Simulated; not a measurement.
# Mo4P4Te4, r2SCAN: a self-consistent calculation at fixed positions

Program: an electronic-structure code (development build), plane waves with its own PAW datasets. The cell is a known structure type with other elements put in, at an estimated volume. It was generated, and needn't be a real material.

## Input

Lengths are in Å, energies in eV and positions fractional. Keys for the starting density, mixing and convergence are left out.

```yaml
crystal:
  lattice:
    - [7.230808, 0.0, 0.0]
    - [0.0, 3.850174, 0.0]
    - [0.0, 0.0, 9.503851]
  atoms:
    - { symbol: Mo, position: [0.22219, 0.25, 0.34357] }
    - { symbol: Mo, position: [0.27781, 0.75, 0.84357] }
    - { symbol: Mo, position: [0.72219, 0.25, 0.15643] }
    - { symbol: Mo, position: [0.77781, 0.75, 0.65643] }
    - { symbol: P, position: [0.08944, 0.25, 0.03845] }
    - { symbol: P, position: [0.41056, 0.75, 0.53845] }
    - { symbol: P, position: [0.58944, 0.25, 0.46155] }
    - { symbol: P, position: [0.91056, 0.75, 0.96155] }
    - { symbol: Te, position: [0.09344, 0.25, 0.65021] }
    - { symbol: Te, position: [0.40656, 0.75, 0.15021] }
    - { symbol: Te, position: [0.59344, 0.25, 0.84979] }
    - { symbol: Te, position: [0.90656, 0.75, 0.34979] }
kpoints:
  mp_grid: { grid: [3, 5, 2], shift: [0.5, 0.0, 0.0] }
magnetization:
  spin_polarized: false
scf:
  occupations: { method: fermi_dirac }
  lower_state_search: "off"
hamiltonian:
  pseudopotentials: { kind: paw }
  xc: r2scan
total_charge: -2
basis:
  ecutwfc: 500
```

## Result

- Free energy: -50854.9681 eV per cell, -4237.9140 eV per atom (its zero depends on the PAW datasets)
- Energy extrapolated to zero smearing: -50854.7026 eV per cell
- Valence electrons: 142
- k-points at the start of the run: 12
- Spin: not polarised

Electrons near each atom are the smooth valence density's integral over a sphere (radii in Å: Mo 1.40, P 1.39, Te 1.40). The spheres may overlap, only waves up to 11 Å⁻¹ are summed, and the values aren't ionic charges.

| Atom | Electrons |
|---|---|
| Mo 1 | 12.41 |
| Mo 2 | 12.41 |
| Mo 3 | 12.41 |
| Mo 4 | 12.41 |
| P 5 | 4.46 |
| P 6 | 4.46 |
| P 7 | 4.46 |
| P 8 | 4.46 |
| Te 9 | 14.19 |
| Te 10 | 14.19 |
| Te 11 | 14.19 |
| Te 12 | 14.19 |

Long-wave Fourier components of the smooth valence density, as its integral over the cell times exp(-iG·r), in electrons:

| h k l | d, Å | Re | Im |
|---|---|---|---|
| 1 0 1 | 5.755 | -18.6 | 0.00 |
| 1 0 -1 | 5.755 | -18.6 | 0.00 |
| 0 0 2 | 4.752 | -20.6 | 0.00 |
| 1 0 2 | 3.971 | 8.53 | 0.00 |
| 1 0 -2 | 3.971 | -8.53 | 0.00 |
| 2 0 0 | 3.615 | -13.3 | 0.00 |
| 0 1 1 | 3.568 | 2.32 | 0.00 |
| 0 1 -1 | 3.568 | -2.32 | 0.00 |
| 2 0 1 | 3.379 | 19.1 | 0.00 |
| 2 0 -1 | 3.379 | -19.1 | 0.00 |
| 1 1 1 | 3.200 | 26.6 | 0.00 |
| 1 1 -1 | 3.200 | 26.6 | 0.00 |
| 1 -1 1 | 3.200 | -26.6 | 0.00 |
| 1 -1 -1 | 3.200 | -26.6 | 0.00 |

This state isn't known to be the ground state.
